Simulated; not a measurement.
# Ge2F8Rb2, PBE: a self-consistent calculation at fixed positions

Program: an electronic-structure code (development build), plane waves with its own PAW datasets. The cell is a known structure type with other elements put in, then strained and with its atoms displaced. It was generated, and needn't be a real material.

## Input

Lengths are in Å, energies in eV and positions fractional. Keys for the starting density, mixing and convergence are left out.

```yaml
crystal:
  lattice:
    - [0.018432, 6.256673, 0.035123]
    - [6.183477, 0.018432, -0.015003]
    - [3.114525, 3.105783, -5.658175]
  atoms:
    - { symbol: Ge, position: [0.507826, 0.987506, 0.006395] }
    - { symbol: Ge, position: [0.011985, 0.497093, 0.994448] }
    - { symbol: F, position: [0.776509, 0.271052, 0.754194] }
    - { symbol: F, position: [0.256409, 0.45482, 0.774154] }
    - { symbol: F, position: [0.47302, 0.979665, 0.750822] }
    - { symbol: F, position: [0.964799, 0.76218, 0.762806] }
    - { symbol: F, position: [0.728177, 0.521634, 0.238085] }
    - { symbol: F, position: [0.240144, 0.743108, 0.249316] }
    - { symbol: F, position: [0.019648, 0.239675, 0.237533] }
    - { symbol: F, position: [0.538654, 0.031416, 0.22521] }
    - { symbol: Rb, position: [0.003433, 0.986168, 0.016116] }
    - { symbol: Rb, position: [0.504457, 0.496079, 0.001259] }
kpoints:
  mp_grid: { grid: [3, 4, 3], shift: [0.0, 0.0, 0.5] }
magnetization:
  spin_polarized: false
scf:
  occupations: { method: fermi_dirac }
  lower_state_search: "off"
hamiltonian:
  pseudopotentials: { kind: paw }
  xc: pbe
basis:
  ecutwfc: 420
```

## Result

- Free energy: -21592.1665 eV per cell, -1799.3472 eV per atom (its zero depends on the PAW datasets)
- Energy extrapolated to zero smearing: -21592.0615 eV per cell
- Valence electrons: 102
- k-points at the start of the run: 19
- Spin: not polarised

Electrons near each atom are the smooth valence density's integral over a sphere (radii in Å: Ge 1.40, F 0.96, Rb 1.40). The spheres may overlap, only waves up to 11 Å⁻¹ are summed, and the values aren't ionic charges.

| Atom | Electrons |
|---|---|
| Ge 1 | 13.77 |
| Ge 2 | 13.97 |
| F 3 | 6.66 |
| F 4 | 6.72 |
| F 5 | 6.65 |
| F 6 | 6.67 |
| F 7 | 6.66 |
| F 8 | 6.70 |
| F 9 | 6.71 |
| F 10 | 6.72 |
| Rb 11 | 7.57 |
| Rb 12 | 7.57 |

Long-wave Fourier components of the smooth valence density, as its integral over the cell times exp(-iG·r), in electrons:

| h k l | d, Å | Re | Im |
|---|---|---|---|
| 0 0 1 | 5.668 | 41.4 | -0.73 |
| 1 0 0 | 5.504 | 0.36 | 0.78 |
| 1 0 1 | 5.452 | 0.26 | 0.95 |
| 0 1 1 | 5.439 | 0.31 | -0.87 |
| 0 1 0 | 5.417 | -0.11 | -0.18 |
| 1 1 1 | 4.411 | -29.3 | -1.76 |
| 1 -1 0 | 4.385 | -28.8 | 1.66 |
| 1 1 0 | 3.489 | -12.5 | 0.04 |
| 1 -1 -1 | 3.487 | -11.2 | 1.67 |
| 1 1 2 | 3.474 | -12.2 | 1.85 |
| 1 -1 1 | 3.449 | -10.5 | 2.24 |
| 1 0 -1 | 3.251 | -0.45 | -1.47 |
| 0 1 2 | 3.231 | -1.16 | -2.79 |
| 1 0 2 | 3.219 | 1.78 | 1.12 |

This state isn't known to be the ground state.
